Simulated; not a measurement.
# Sn4Ce2Li2, PBE: a self-consistent calculation at fixed positions

Program: an electronic-structure code (development build), plane waves with its own PAW datasets. The cell is strained, with displaced atoms. It was generated, and needn't be a real material.

## Input

Lengths are in Å, energies in eV and positions fractional. Keys for the starting density, mixing and convergence are left out.

```yaml
crystal:
  lattice:
    - [4.452479, -0.105373, -0.069203]
    - [2.440399, -8.962741, -0.146208]
    - [0.070433, -0.05589, -4.456415]
  atoms:
    - { symbol: Sn, position: [0.474511, 0.083592, 0.759421] }
    - { symbol: Sn, position: [0.549763, 0.91084, 0.243147] }
    - { symbol: Ce, position: [0.085613, 0.805724, 0.758746] }
    - { symbol: Ce, position: [0.896357, 0.198796, 0.23038] }
    - { symbol: Sn, position: [0.775035, 0.495368, 0.746193] }
    - { symbol: Sn, position: [0.252714, 0.501079, 0.240026] }
    - { symbol: Li, position: [0.323506, 0.358195, 0.745296] }
    - { symbol: Li, position: [0.674548, 0.62568, 0.262725] }
kpoints:
  mp_grid: { grid: [4, 2, 4], shift: [0.5, 0.0, 0.0] }
magnetization:
  spin_polarized: false
scf:
  occupations: { method: fermi_dirac }
  lower_state_search: "off"
hamiltonian:
  pseudopotentials: { kind: paw }
  xc: pbe
basis:
  ecutwfc: 420
```

## Result

- Free energy: -37660.6341 eV per cell, -4707.5793 eV per atom (its zero depends on the PAW datasets)
- Energy extrapolated to zero smearing: -37660.3960 eV per cell
- Valence electrons: 86
- k-points at the start of the run: 16
- Spin: not polarised

Electrons near each atom are the smooth valence density's integral over a sphere (radii in Å: Sn 1.40, Ce 1.40, Li 1.40). The spheres may overlap, only waves up to 11 Å⁻¹ are summed, and the values aren't ionic charges.

| Atom | Electrons |
|---|---|
| Sn 1 | 12.53 |
| Sn 2 | 12.51 |
| Ce 3 | 9.32 |
| Ce 4 | 9.31 |
| Sn 5 | 12.41 |
| Sn 6 | 12.41 |
| Li 7 | 3.35 |
| Li 8 | 3.36 |

Long-wave Fourier components of the smooth valence density, as the integral over the cell of the density times exp(-iG·r), in electrons:

| h k l | d, Å | Re | Im |
|---|---|---|---|
| 0 1 0 | 8.901 | -0.47 | -0.19 |
| 0 0 1 | 4.454 | 2.61 | 0.06 |
| 0 2 0 | 4.450 | 19.0 | 1.11 |
| 1 1 0 | 4.363 | -11.1 | 1.68 |
| 1 0 0 | 4.268 | -8.92 | 2.10 |
| 0 1 1 | 4.022 | 2.51 | -0.05 |
| 0 1 -1 | 3.945 | -0.51 | -1.10 |
| 1 2 0 | 3.642 | -11.5 | 0.82 |
| 1 -1 0 | 3.481 | -13.5 | 1.00 |
| 0 2 1 | 3.187 | 4.60 | 0.07 |
| 1 1 1 | 3.174 | 2.42 | -0.68 |
| 1 0 1 | 3.118 | -4.14 | 0.97 |
| 0 2 -1 | 3.111 | -4.53 | -0.48 |
| 1 1 -1 | 3.062 | -2.53 | 2.15 |

This state isn't known to be the ground state. Spin polarisation was switched off, and a magnetic state may lie much lower.
